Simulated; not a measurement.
# Li4V4O12, PBE +U: a self-consistent calculation at fixed positions

Program: an electronic-structure code (development build), plane waves with its own PAW datasets. The cell is a known structure type with other elements put in, at an estimated volume. It was generated, and needn't be a real material.

## Input

Lengths are in Å, energies in eV and positions fractional. Keys for the starting density, mixing and convergence are left out.

```yaml
crystal:
  lattice:
    - [10.25061233, 0.0, 0.0]
    - [-2.56265259, 4.43864633, 0.0]
    - [0.0, -2.95909392, 4.49156216]
  atoms:
    - { symbol: Li, position: [0.1381, 0.5524, 0.8286] }
    - { symbol: Li, position: [0.6381, 0.5524, 0.8286] }
    - { symbol: Li, position: [0.3881, 0.5524, 0.3286] }
    - { symbol: Li, position: [0.8881, 0.5524, 0.3286] }
    - { symbol: V, position: [0.00465, 0.0186, 0.0279] }
    - { symbol: V, position: [0.50465, 0.0186, 0.0279] }
    - { symbol: V, position: [0.25465, 0.0186, 0.5279] }
    - { symbol: V, position: [0.75465, 0.0186, 0.5279] }
    - { symbol: O, position: [0.0701, 0.4963, 0.2499] }
    - { symbol: O, position: [0.5701, 0.4963, 0.2499] }
    - { symbol: O, position: [0.3768, 0.8938, 0.2499] }
    - { symbol: O, position: [0.8768, 0.8938, 0.2499] }
    - { symbol: O, position: [0.17805, 0.1097, 0.2499] }
    - { symbol: O, position: [0.67805, 0.1097, 0.2499] }
    - { symbol: O, position: [0.1268, 0.1097, 0.7499] }
    - { symbol: O, position: [0.6268, 0.1097, 0.7499] }
    - { symbol: O, position: [0.42805, 0.4963, 0.7499] }
    - { symbol: O, position: [0.92805, 0.4963, 0.7499] }
    - { symbol: O, position: [0.3201, 0.8938, 0.7499] }
    - { symbol: O, position: [0.8201, 0.8938, 0.7499] }
kpoints:
  mp_grid: { grid: [2, 5, 4], shift: [0.0, 0.0, 0.5] }
magnetization:
  spin_polarized: false
scf:
  occupations: { method: fermi_dirac, width: 0.0108 }
hamiltonian:
  pseudopotentials: { kind: paw }
  xc: pbe
  hubbard:
    projectors: all-electron-ortho-atomic
    sites: [{ species: V, l: d, u_eff: 6.34 }]
basis:
  ecutwfc: 420
```

## Result

- Free energy: -19264.8282 eV per cell, -963.2414 eV per atom (its zero depends on the PAW datasets)
- Energy extrapolated to zero smearing: -19264.8282 eV per cell
- Valence electrons: 136
- k-points at the start of the run: 20
- Spin: not polarised

Electrons near each atom are the smooth valence density's integral over a sphere (radii in Å: Li 1.40, V 1.40, O 0.95). The spheres may overlap, only waves up to 11 Å⁻¹ are summed, and the values aren't ionic charges.

| Atom | Electrons |
|---|---|
| Li 1 | 3.06 |
| Li 2 | 3.06 |
| Li 3 | 3.06 |
| Li 4 | 3.06 |
| V 5 | 13.17 |
| V 6 | 13.17 |
| V 7 | 13.17 |
| V 8 | 13.17 |
| O 9 | 5.68 |
| O 10 | 5.68 |
| O 11 | 5.68 |
| O 12 | 5.68 |
| O 13 | 5.68 |
| O 14 | 5.68 |
| O 15 | 5.68 |
| O 16 | 5.68 |
| O 17 | 5.68 |
| O 18 | 5.68 |
| O 19 | 5.68 |
| O 20 | 5.68 |

Eigenvalues of the Hubbard occupation matrices (for one spin):

- V 5 3d: 0.23 0.23 0.27 0.39 0.39
- V 6 3d: 0.23 0.23 0.27 0.39 0.39
- V 7 3d: 0.23 0.23 0.27 0.39 0.39
- V 8 3d: 0.23 0.23 0.27 0.39 0.39

Long-wave Fourier components of the smooth valence density, as the integral over the cell of the density times exp(-iG·r), in electrons:

| h k l | d, Å | Re | Im |
|---|---|---|---|
| 2 -1 1 | 3.707 | 39.6 | -2.50 |
| 0 1 0 | 3.707 | 39.6 | -2.51 |
| 2 0 -1 | 3.707 | 39.6 | 2.51 |
| 2 0 1 | 2.683 | 24.9 | -12.0 |
| 0 1 -2 | 2.683 | 24.9 | 12.0 |
| 2 -1 -1 | 2.683 | 24.9 | 12.0 |
| 2 -2 1 | 2.563 | 13.8 | 0.00 |
| 2 1 -1 | 2.563 | 13.8 | 0.00 |
| 4 -1 0 | 2.563 | 13.8 | 0.00 |
| 0 0 2 | 2.246 | -21.8 | -3.54 |
| 2 1 0 | 2.226 | -30.9 | -0.08 |
| 4 -1 1 | 2.226 | 30.9 | 0.08 |
| 2 -2 0 | 2.226 | 30.9 | -0.08 |
| 2 -2 2 | 2.226 | -30.9 | -0.08 |

This state isn't known to be the ground state.
